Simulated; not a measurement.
# Ir4Tl4S4, r2SCAN +U: a self-consistent calculation at fixed positions

Program: an electronic-structure code (development build), plane waves with its own PAW datasets. The cell is a known structure type with other elements put in, at an estimated volume. It was generated, and needn't be a real material.

## Input

Lengths are in Å, energies in eV and positions fractional. Keys for the starting density, mixing and convergence are left out.

```yaml
crystal:
  lattice:
    - [6.155532, 0.0, 0.0]
    - [0.0, 6.155532, 0.0]
    - [0.0, 0.0, 6.155532]
  atoms:
    - { symbol: Ir, position: [0.9933, 0.2612, 0.0022] }
    - { symbol: Ir, position: [0.0067, 0.7388, 0.5022] }
    - { symbol: Ir, position: [0.5067, 0.2612, 0.5022] }
    - { symbol: Ir, position: [0.4933, 0.7388, 0.0022] }
    - { symbol: Tl, position: [0.3776, 0.6276, 0.3776] }
    - { symbol: Tl, position: [0.6224, 0.3724, 0.8776] }
    - { symbol: Tl, position: [0.1224, 0.6276, 0.8776] }
    - { symbol: Tl, position: [0.8776, 0.3724, 0.3776] }
    - { symbol: S, position: [0.6224, 0.8724, 0.6224] }
    - { symbol: S, position: [0.3776, 0.1276, 0.1224] }
    - { symbol: S, position: [0.8776, 0.8724, 0.1224] }
    - { symbol: S, position: [0.1224, 0.1276, 0.6224] }
kpoints:
  mp_grid: { grid: [3, 3, 3], shift: [0.0, 0.0, 0.0] }
magnetization:
  spin_polarized: false
scf:
  occupations: { method: fermi_dirac }
  lower_state_search: "off"
hamiltonian:
  pseudopotentials: { kind: paw }
  xc: r2scan
  hubbard:
    projectors: all-electron-ortho-atomic
    sites: [{ species: Ir, l: d, u_eff: 3.0 }]
basis:
  ecutwfc: 500
```

## Result

- Free energy: -97237.7458 eV per cell, -8103.1455 eV per atom (its zero depends on the PAW datasets)
- Energy extrapolated to zero smearing: -97237.6194 eV per cell
- Valence electrons: 144
- k-points at the start of the run: 8
- Spin: not polarised

Electrons near each atom are the smooth valence density's integral over a sphere (radii in Å: Ir 1.40, Tl 1.40, S 1.32). The spheres may overlap, only waves up to 11 Å⁻¹ are summed, and the values aren't ionic charges.

| Atom | Electrons |
|---|---|
| Ir 1 | 16.18 |
| Ir 2 | 16.18 |
| Ir 3 | 16.18 |
| Ir 4 | 16.18 |
| Tl 5 | 11.65 |
| Tl 6 | 11.65 |
| Tl 7 | 11.65 |
| Tl 8 | 11.65 |
| S 9 | 5.22 |
| S 10 | 5.22 |
| S 11 | 5.22 |
| S 12 | 5.22 |

Eigenvalues of the Hubbard occupation matrices (for one spin):

- Ir 1 5d: 0.65 0.68 0.91 0.94 0.94
- Ir 2 5d: 0.65 0.68 0.91 0.94 0.94
- Ir 3 5d: 0.65 0.68 0.91 0.94 0.94
- Ir 4 5d: 0.65 0.68 0.91 0.94 0.94

Long-wave Fourier components of the smooth valence density, as its integral over the cell times exp(-iG·r), in electrons:

| h k l | d, Å | Re | Im |
|---|---|---|---|
| 0 1 0 | 6.155 | -21.0 | 0.00 |
| 1 1 0 | 4.353 | 12.9 | 0.00 |
| 1 -1 0 | 4.353 | -12.9 | 0.00 |
| 1 1 1 | 3.554 | -7.58 | -29.2 |
| 1 1 -1 | 3.554 | 7.58 | -29.2 |
| 1 -1 1 | 3.554 | 7.58 | 29.2 |
| 1 -1 -1 | 3.554 | -7.58 | 29.2 |
| 0 0 2 | 3.078 | 42.3 | 16.5 |
| 0 2 0 | 3.078 | -41.9 | 0.00 |
| 2 0 0 | 3.078 | 42.2 | 0.00 |
| 0 1 2 | 2.753 | -3.11 | -23.3 |
| 0 1 -2 | 2.753 | -3.11 | 23.3 |
| 1 2 0 | 2.753 | -23.7 | 0.00 |
| 1 -2 0 | 2.753 | 23.7 | 0.00 |

This state isn't known to be the ground state.
